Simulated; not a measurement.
# TlCdBi3O6, a composed functional: a self-consistent calculation at fixed positions

Program: an electronic-structure code (development build), plane waves with its own PAW datasets. The cell is a known structure type with other elements put in, at an estimated volume. It was generated, and needn't be a real material.

## Input

Lengths are in Å, energies in eV and positions fractional. Keys for the starting density, mixing and convergence are left out.

```yaml
crystal:
  lattice:
    - [6.239092, 0.0, 0.0]
    - [0.0, 6.239092, 0.0]
    - [0.0, 0.0, 6.239092]
  atoms:
    - { symbol: Tl, position: [0.0, 0.0, 0.0] }
    - { symbol: Cd, position: [0.5, 0.5, 0.5] }
    - { symbol: Bi, position: [0.0, 0.5, 0.5] }
    - { symbol: Bi, position: [0.5, 0.0, 0.5] }
    - { symbol: Bi, position: [0.5, 0.5, 0.0] }
    - { symbol: O, position: [0.0, 0.24, 0.5] }
    - { symbol: O, position: [0.0, 0.76, 0.5] }
    - { symbol: O, position: [0.5, 0.0, 0.24] }
    - { symbol: O, position: [0.5, 0.0, 0.76] }
    - { symbol: O, position: [0.24, 0.5, 0.0] }
    - { symbol: O, position: [0.76, 0.5, 0.0] }
kpoints:
  mp_grid: { grid: [3, 3, 3], shift: [0.0, 0.0, 0.0] }
magnetization:
  spin_polarized: false
scf:
  occupations: { method: fermi_dirac }
  lower_state_search: "off"
hamiltonian:
  pseudopotentials: { kind: paw }
  xc: { exchange: rpw86, correlation: none }
basis:
  ecutwfc: 420
```

## Result

- Free energy: -60010.8369 eV per cell, -5455.5306 eV per atom (its zero depends on the PAW datasets)
- Energy extrapolated to zero smearing: -60010.7316 eV per cell
- Valence electrons: 114
- k-points at the start of the run: 4
- Spin: not polarised

Electrons near each atom are the smooth valence density's integral over a sphere (radii in Å: Tl 1.40, Cd 1.40, Bi 1.40, O 0.95). The spheres may overlap, only waves up to 11 Å⁻¹ are summed, and the values aren't ionic charges.

| Atom | Electrons |
|---|---|
| Tl 1 | 11.03 |
| Cd 2 | 18.87 |
| Bi 3 | 14.69 |
| Bi 4 | 14.69 |
| Bi 5 | 14.69 |
| O 6 | 5.96 |
| O 7 | 5.96 |
| O 8 | 5.96 |
| O 9 | 5.96 |
| O 10 | 5.96 |
| O 11 | 5.96 |

Long-wave Fourier components of the smooth valence density, as its integral over the cell times exp(-iG·r), in electrons:

| h k l | d, Å | Re | Im |
|---|---|---|---|
| 0 0 1 | 6.239 | -18.9 | 0.00 |
| 0 1 0 | 6.239 | -18.9 | 0.00 |
| 1 0 0 | 6.239 | -18.9 | 0.00 |
| 0 1 1 | 4.412 | 4.57 | 0.00 |
| 0 1 -1 | 4.412 | 4.57 | 0.00 |
| 1 0 1 | 4.412 | 4.57 | 0.00 |
| 1 0 -1 | 4.412 | 4.57 | 0.00 |
| 1 1 0 | 4.412 | 4.57 | 0.00 |
| 1 -1 0 | 4.412 | 4.57 | 0.00 |
| 1 1 1 | 3.602 | 18.4 | 0.00 |
| 1 1 -1 | 3.602 | 18.4 | 0.00 |
| 1 -1 1 | 3.602 | 18.4 | 0.00 |
| 1 -1 -1 | 3.602 | 18.4 | 0.00 |
| 0 0 2 | 3.119 | 54.3 | 0.00 |

This state isn't known to be the ground state.
